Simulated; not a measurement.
# V2F2Cl2, r2SCAN with spin-orbit coupling: a self-consistent calculation at fixed positions

Program: an electronic-structure code (development build), plane waves with its own PAW datasets. The cell is a known structure type with other elements put in, then strained and with its atoms displaced. It was generated, and needn't be a real material.

## Input

Lengths are in Å, energies in eV and positions fractional. Keys for the starting density, mixing and convergence are left out.

```yaml
crystal:
  lattice:
    - [3.857325, -0.053167, -0.026779]
    - [-0.047604, 3.408962, -0.024147]
    - [-0.059765, -0.06019, 8.232781]
  atoms:
    - { symbol: V, position: [0.23215, 0.253182, 0.117502], spin: 2, spin_axis: [-0.00726, -0.00731, 0.99995] }
    - { symbol: V, position: [0.739426, 0.799479, 0.894533], spin: -2, spin_axis: [-0.00726, -0.00731, 0.99995] }
    - { symbol: F, position: [0.210224, 0.762236, 0.957752] }
    - { symbol: F, position: [0.752702, 0.219683, 0.04642] }
    - { symbol: Cl, position: [0.238594, 0.724019, 0.336247] }
    - { symbol: Cl, position: [0.759108, 0.211749, 0.676577] }
kpoints:
  mp_grid: { grid: [5, 5, 3], shift: [0.0, 0.0, 0.0] }
magnetization:
  noncollinear: true
  spin_orbit: true
scf:
  occupations: { method: methfessel_paxton, width: 0.1595 }
hamiltonian:
  pseudopotentials: { kind: paw_fr }
  xc: r2scan
total_charge: 2
basis:
  ecutwfc: 500
```

## Result

- Free energy: -9635.1122 eV per cell, -1605.8520 eV per atom (its zero depends on the PAW datasets)
- Energy extrapolated to zero smearing: -9635.1143 eV per cell
- Valence electrons: 52
- k-points at the start of the run: 75
- Spin: spinor wavefunctions
- Total spin moment of the cell: about (0.0, 0.0, 0.0) μB

Electrons near each atom are the smooth valence density's integral over a sphere (radii in Å: V 1.40, F 0.96, Cl 1.28). The spheres may overlap, only waves up to 11 Å⁻¹ are summed, and the values aren't ionic charges. The spin moments are the program's own, under a smooth weight round each atom that overlaps its neighbours', so an atom can show some of a neighbour's spin and they needn't add up to the total.

| Atom | Electrons | Spin moment (x, y, z), μB |
|---|---|---|
| V 1 | 11.91 | -0.01, -0.01, 1.85 |
| V 2 | 12.25 | 0.01, 0.01, -1.83 |
| F 3 | 6.79 | 0.00, 0.00, -0.06 |
| F 4 | 6.82 | 0.00, 0.00, -0.03 |
| Cl 5 | 5.93 | 0.00, 0.00, -0.15 |
| Cl 6 | 5.96 | 0.00, 0.00, 0.13 |

Long-wave Fourier components of the smooth valence density, as its integral over the cell times exp(-iG·r), in electrons:

| h k l | d, Å | Re | Im |
|---|---|---|---|
| 0 0 1 | 8.232 | 24.8 | -0.58 |
| 0 0 2 | 4.116 | 8.26 | -0.07 |
| 1 0 0 | 3.856 | 2.65 | 0.26 |
| 1 0 -1 | 3.511 | 17.3 | 1.64 |
| 1 0 1 | 3.473 | -14.1 | 0.15 |
| 0 1 0 | 3.408 | 4.41 | -0.26 |
| 0 1 -1 | 3.165 | 10.6 | -2.92 |
| 0 1 1 | 3.132 | -4.01 | 2.75 |
| 1 0 -2 | 2.834 | 6.00 | 1.50 |
| 1 0 2 | 2.794 | -4.12 | 0.06 |
| 0 0 3 | 2.744 | 4.96 | -0.08 |
| 0 1 -2 | 2.644 | 25.4 | 0.43 |
| 0 1 2 | 2.606 | -22.0 | 2.62 |
| 1 -1 0 | 2.590 | -0.62 | 4.23 |

This state isn't known to be the ground state.
